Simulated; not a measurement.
# C8Ca4, a composed functional: a self-consistent calculation at fixed positions

Program: an electronic-structure code (development build), plane waves with its own PAW datasets. The cell is strained, with displaced atoms. It was generated, and needn't be a real material.

## Input

Lengths are in Å, energies in eV and positions fractional. Keys for the starting density, mixing and convergence are left out.

```yaml
crystal:
  lattice:
    - [4.34698352, 6.0101151, 0.01576816]
    - [4.24580534, -5.95315612, -0.07422361]
    - [0.20424465, 0.20704681, -3.976866]
  atoms:
    - { symbol: C, position: [0.30830026, 0.063158, 0.79680898] }
    - { symbol: C, position: [0.68271089, 0.92339857, 0.21917481] }
    - { symbol: Ca, position: [0.516092, 0.23742625, 0.29314084] }
    - { symbol: Ca, position: [0.48446619, 0.76085572, 0.70051629] }
    - { symbol: Ca, position: [0.98576299, 0.76908836, 0.24294207] }
    - { symbol: Ca, position: [0.02302578, 0.22794573, 0.79424774] }
    - { symbol: C, position: [0.19980336, 0.94267026, 0.66589233] }
    - { symbol: C, position: [0.81157706, 0.05795555, 0.30476907] }
    - { symbol: C, position: [0.74930094, 0.42625076, 0.67991515] }
    - { symbol: C, position: [0.25043206, 0.57337492, 0.30806737] }
    - { symbol: C, position: [0.74362947, 0.56725879, 0.78613368] }
    - { symbol: C, position: [0.24446985, 0.42183492, 0.20641471] }
kpoints:
  mp_grid: { grid: [3, 3, 5], shift: [0.5, 0.0, 0.0] }
magnetization:
  spin_polarized: false
scf:
  occupations: { method: fermi_dirac }
  lower_state_search: "off"
hamiltonian:
  pseudopotentials: { kind: paw }
  xc: { exchange: slater, correlation: pbe }
basis:
  ecutwfc: 420
```

## Result

- Free energy: -8900.7323 eV per cell, -741.7277 eV per atom (its zero depends on the PAW datasets)
- Energy extrapolated to zero smearing: -8900.7323 eV per cell
- Valence electrons: 72
- k-points at the start of the run: 23
- Spin: not polarised

Electrons near each atom are the smooth valence density's integral over a sphere (radii in Å: C 1.06, Ca 1.40). The spheres may overlap, only waves up to 11 Å⁻¹ are summed, and the values aren't ionic charges.

| Atom | Electrons |
|---|---|
| C 1 | 4.48 |
| C 2 | 4.32 |
| Ca 3 | 8.41 |
| Ca 4 | 8.44 |
| Ca 5 | 8.39 |
| Ca 6 | 8.40 |
| C 7 | 4.49 |
| C 8 | 4.31 |
| C 9 | 4.49 |
| C 10 | 4.37 |
| C 11 | 4.48 |
| C 12 | 4.38 |

Long-wave Fourier components of the smooth valence density, as its integral over the cell times exp(-iG·r), in electrons:

| h k l | d, Å | Re | Im |
|---|---|---|---|
| 1 0 0 | 7.010 | -0.40 | -0.62 |
| 0 1 0 | 6.928 | 3.80 | 0.06 |
| 1 -1 0 | 5.976 | 1.43 | -0.12 |
| 1 1 0 | 4.289 | 0.08 | -0.77 |
| 0 0 1 | 3.977 | -3.74 | -0.69 |
| 2 -1 0 | 3.630 | 7.56 | 0.18 |
| 1 -2 0 | 3.596 | 1.14 | 0.42 |
| 1 0 1 | 3.573 | 5.88 | -0.85 |
| 2 0 0 | 3.505 | 5.46 | -1.07 |
| 0 1 1 | 3.481 | 0.37 | -2.12 |
| 0 2 0 | 3.464 | -10.8 | 0.14 |
| 0 1 -1 | 3.418 | -0.88 | -1.71 |
| 1 -1 1 | 3.380 | -1.13 | 1.89 |
| 1 0 -1 | 3.355 | 2.33 | 0.16 |

This state isn't known to be the ground state.
